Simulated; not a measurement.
# As8Pa4, r2SCAN: a self-consistent calculation at fixed positions

Program: an electronic-structure code (development build), plane waves with its own PAW datasets. The cell is a known structure type with other elements put in, at an estimated volume, with no exact symmetry. It was generated, and needn't be a real material.

## Input

Lengths are in Å, energies in eV and positions fractional. Keys for the starting density, mixing and convergence are left out.

```yaml
crystal:
  lattice:
    - [7.97563804, 0.1654098, -0.22356598]
    - [0.0827049, 3.99862365, -0.08302278]
    - [-0.22894719, -0.17004199, 7.96790249]
  atoms:
    - { symbol: As, position: [0.999894, 0.467079, 0.326309] }
    - { symbol: As, position: [0.475864, 0.529778, 0.354888] }
    - { symbol: As, position: [0.250959, 0.062676, 0.658224] }
    - { symbol: As, position: [0.738504, 0.017749, 0.690562] }
    - { symbol: As, position: [0.008787, 0.023272, 0.002329] }
    - { symbol: As, position: [0.499986, 0.009077, 0.005091] }
    - { symbol: As, position: [0.244245, 0.526419, 0.011475] }
    - { symbol: As, position: [0.756635, 0.505502, 0.995662] }
    - { symbol: Pa, position: [0.022602, 0.518312, 0.743175] }
    - { symbol: Pa, position: [0.492297, 0.460635, 0.724207] }
    - { symbol: Pa, position: [0.245857, 0.011169, 0.271872] }
    - { symbol: Pa, position: [0.791659, 0.00647, 0.273469] }
kpoints:
  mp_grid: { grid: [3, 5, 3], shift: [0.0, 0.0, 0.0] }
magnetization:
  spin_polarized: false
scf:
  occupations: { method: fermi_dirac }
  lower_state_search: "off"
hamiltonian:
  pseudopotentials: { kind: paw }
  xc: r2scan
basis:
  ecutwfc: 500
```

## Result

- Free energy: -93555.6258 eV per cell, -7796.3022 eV per atom (its zero depends on the PAW datasets)
- Energy extrapolated to zero smearing: -93555.5057 eV per cell
- Valence electrons: 172
- k-points at the start of the run: 23
- Spin: not polarised

Electrons near each atom are the smooth valence density's integral over a sphere (radii in Å: As 1.40, Pa 1.40). The spheres may overlap, only waves up to 11 Å⁻¹ are summed, and the values aren't ionic charges.

| Atom | Electrons |
|---|---|
| As 1 | 14.64 |
| As 2 | 14.29 |
| As 3 | 14.55 |
| As 4 | 14.33 |
| As 5 | 14.41 |
| As 6 | 14.12 |
| As 7 | 14.37 |
| As 8 | 14.20 |
| Pa 9 | 9.80 |
| Pa 10 | 9.83 |
| Pa 11 | 9.87 |
| Pa 12 | 9.78 |

Long-wave Fourier components of the smooth valence density, as its integral over the cell times exp(-iG·r), in electrons:

| h k l | d, Å | Re | Im |
|---|---|---|---|
| 1 0 0 | 7.961 | 3.14 | -5.42 |
| 0 0 1 | 7.954 | 22.8 | 0.07 |
| 1 0 -1 | 5.790 | 6.77 | 7.87 |
| 1 0 1 | 5.477 | 1.39 | -1.75 |
| 0 1 0 | 3.994 | -0.27 | -7.89 |
| 2 0 0 | 3.981 | 0.25 | 2.68 |
| 0 0 2 | 3.977 | -3.60 | 1.24 |
| 2 0 -1 | 3.641 | -9.23 | 11.7 |
| 1 0 -2 | 3.639 | -0.80 | -3.76 |
| 0 1 -1 | 3.628 | -3.03 | -10.3 |
| 1 1 0 | 3.628 | -1.79 | -0.38 |
| 1 -1 0 | 3.514 | 1.30 | 5.58 |
| 0 1 1 | 3.513 | 6.25 | 16.6 |
| 2 0 1 | 3.483 | 6.59 | -18.5 |

This state isn't known to be the ground state.
